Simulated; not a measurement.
# Sr2FeO4, r2SCAN +U with spin-orbit coupling: a self-consistent calculation at fixed positions

Program: an electronic-structure code (development build), plane waves with its own PAW datasets. The cell is a known structure type with other elements put in, then strained and with its atoms displaced. It was generated, and needn't be a real material.

## Input

Lengths are in Å, energies in eV and positions fractional. Keys for the starting density, mixing and convergence are left out.

```yaml
crystal:
  lattice:
    - [-0.024382, 3.81039, 0.014236]
    - [3.800838, -0.024382, 0.000983]
    - [1.886612, 1.869604, -6.253013]
  atoms:
    - { symbol: Sr, position: [0.359718, 0.330951, 0.308875] }
    - { symbol: Sr, position: [0.654188, 0.659749, 0.719477] }
    - { symbol: Fe, position: [0.982191, 0.012768, 0.000488], spin: 4, spin_axis: [0.2777, 0.2752, -0.92041] }
    - { symbol: O, position: [0.488741, 0.982962, 0.988049] }
    - { symbol: O, position: [0.018743, 0.512973, 0.010578] }
    - { symbol: O, position: [0.169463, 0.187025, 0.656376] }
    - { symbol: O, position: [0.864317, 0.876055, 0.298461] }
kpoints:
  mp_grid: { grid: [5, 5, 3], shift: [0.5, 0.5, 0.5] }
magnetization:
  noncollinear: true
  spin_orbit: true
scf:
  occupations: { method: fermi_dirac, width: 0.0351 }
hamiltonian:
  pseudopotentials: { kind: paw_fr }
  xc: r2scan
  hubbard:
    projectors: all-electron-ortho-atomic
    sites: [{ species: Fe, l: d, u: 1.86, j: 0.58 }]
total_charge: -1
basis:
  ecutwfc: 500
```

## Result

- Free energy: -13855.2797 eV per cell, -1979.3257 eV per atom (its zero depends on the PAW datasets)
- Energy extrapolated to zero smearing: -13855.2782 eV per cell
- Valence electrons: 61
- k-points at the start of the run: 75
- Spin: spinor wavefunctions
- Total spin moment of the cell: about (1.4, 1.4, -4.5) μB

Electrons near each atom are the smooth valence density's integral over a sphere (radii in Å: Sr 1.40, Fe 1.40, O 0.95). The spheres may overlap, only waves up to 11 Å⁻¹ are summed, and the values aren't ionic charges. The spin moments are the program's own, under a smooth weight round each atom that overlaps its neighbours', so an atom can show some of a neighbour's spin and they needn't add up to the total.

| Atom | Electrons | Spin moment (x, y, z), μB |
|---|---|---|
| Sr 1 | 8.28 | 0.00, 0.00, -0.01 |
| Sr 2 | 8.20 | 0.00, 0.00, -0.01 |
| Fe 3 | 16.71 | 1.10, 1.09, -3.66 |
| O 4 | 5.86 | 0.17, 0.17, -0.58 |
| O 5 | 5.85 | 0.18, 0.18, -0.59 |
| O 6 | 5.75 | 0.04, 0.04, -0.15 |
| O 7 | 5.76 | 0.11, 0.10, -0.35 |

Eigenvalues of the Hubbard occupation matrices (spin and orbital together):

- Fe 3 3d: 0.12 0.13 0.17 0.26 0.27 0.98 0.99 1.00 1.00 1.00

Long-wave Fourier components of the smooth valence density, as its integral over the cell times exp(-iG·r), in electrons:

| h k l | d, Å | Re | Im |
|---|---|---|---|
| 0 0 1 | 6.261 | 16.6 | -0.32 |
| 1 0 0 | 3.653 | 11.1 | 0.10 |
| 1 0 1 | 3.638 | 10.3 | 0.78 |
| 0 1 0 | 3.637 | 12.0 | -1.37 |
| 0 1 1 | 3.636 | 9.55 | 0.85 |
| 0 0 2 | 3.130 | 6.91 | -0.16 |
| 1 0 -1 | 2.824 | 10.3 | 3.54 |
| 0 1 -1 | 2.811 | 10.8 | 3.25 |
| 0 1 2 | 2.809 | 9.51 | -0.74 |
| 1 0 2 | 2.804 | 9.86 | -4.20 |
| 1 -1 0 | 2.708 | 18.5 | 2.53 |
| 1 1 1 | 2.674 | 18.6 | -1.84 |
| 1 -1 -1 | 2.490 | -2.76 | 2.44 |
| 1 -1 1 | 2.481 | -4.35 | 1.73 |

This state isn't known to be the ground state.
